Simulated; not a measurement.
# GaHGeCa, PBE: a self-consistent calculation at fixed positions

Program: an electronic-structure code (development build), plane waves with its own PAW datasets. The cell is strained, with displaced atoms. It was generated, and needn't be a real material.

## Input

Lengths are in Å, energies in eV and positions fractional. Keys for the starting density, mixing and convergence are left out.

```yaml
crystal:
  lattice:
    - [2.141499, 3.599518, 0.021061]
    - [-2.038772, 3.540209, 0.006553]
    - [0.016776, 0.018434, 4.788697]
  atoms:
    - { symbol: Ga, position: [0.71201, 0.62346, 0.57685] }
    - { symbol: H, position: [0.642075, 0.672485, 0.927423] }
    - { symbol: Ge, position: [0.356617, 0.298716, 0.439865] }
    - { symbol: Ca, position: [0.017916, 0.015355, 0.999922] }
kpoints:
  mp_grid: { grid: [5, 5, 4], shift: [0.0, 0.5, 0.0] }
magnetization:
  spin_polarized: false
scf:
  occupations: { method: gaussian, width: 0.0214 }
  lower_state_search: "off"
hamiltonian:
  pseudopotentials: { kind: paw }
  xc: pbe
basis:
  ecutwfc: 420
```

## Result

- Free energy: -9912.3518 eV per cell, -2478.0879 eV per atom (its zero depends on the PAW datasets)
- Energy extrapolated to zero smearing: -9912.3518 eV per cell
- Valence electrons: 38
- k-points at the start of the run: 51
- Spin: not polarised

Electrons near each atom are the smooth valence density's integral over a sphere (radii in Å: Ga 1.40, H 0.66, Ge 1.40, Ca 1.40). The spheres may overlap, only waves up to 11 Å⁻¹ are summed, and the values aren't ionic charges.

| Atom | Electrons |
|---|---|
| Ga 1 | 12.31 |
| H 2 | 0.67 |
| Ge 3 | 13.08 |
| Ca 4 | 8.42 |

Long-wave Fourier components of the smooth valence density, as its integral over the cell times exp(-iG·r), in electrons:

| h k l | d, Å | Re | Im |
|---|---|---|---|
| 0 0 1 | 4.788 | -12.5 | 1.10 |
| 1 0 0 | 3.652 | -3.20 | 1.14 |
| 1 1 0 | 3.569 | -5.16 | -1.73 |
| 0 1 0 | 3.562 | -4.35 | -3.18 |
| 1 0 1 | 2.918 | 5.33 | 0.15 |
| 1 0 -1 | 2.890 | 19.3 | -1.91 |
| 1 1 1 | 2.872 | 20.7 | -2.45 |
| 0 1 -1 | 2.861 | 19.7 | 4.89 |
| 0 1 1 | 2.855 | 6.78 | 0.86 |
| 1 1 -1 | 2.851 | 7.18 | -1.95 |
| 0 0 2 | 2.394 | 15.5 | -0.34 |
| 2 1 0 | 2.093 | 18.4 | -3.74 |
| 1 -1 0 | 2.090 | 17.4 | -6.41 |
| 1 2 0 | 2.043 | 17.9 | 2.83 |

This state isn't known to be the ground state.
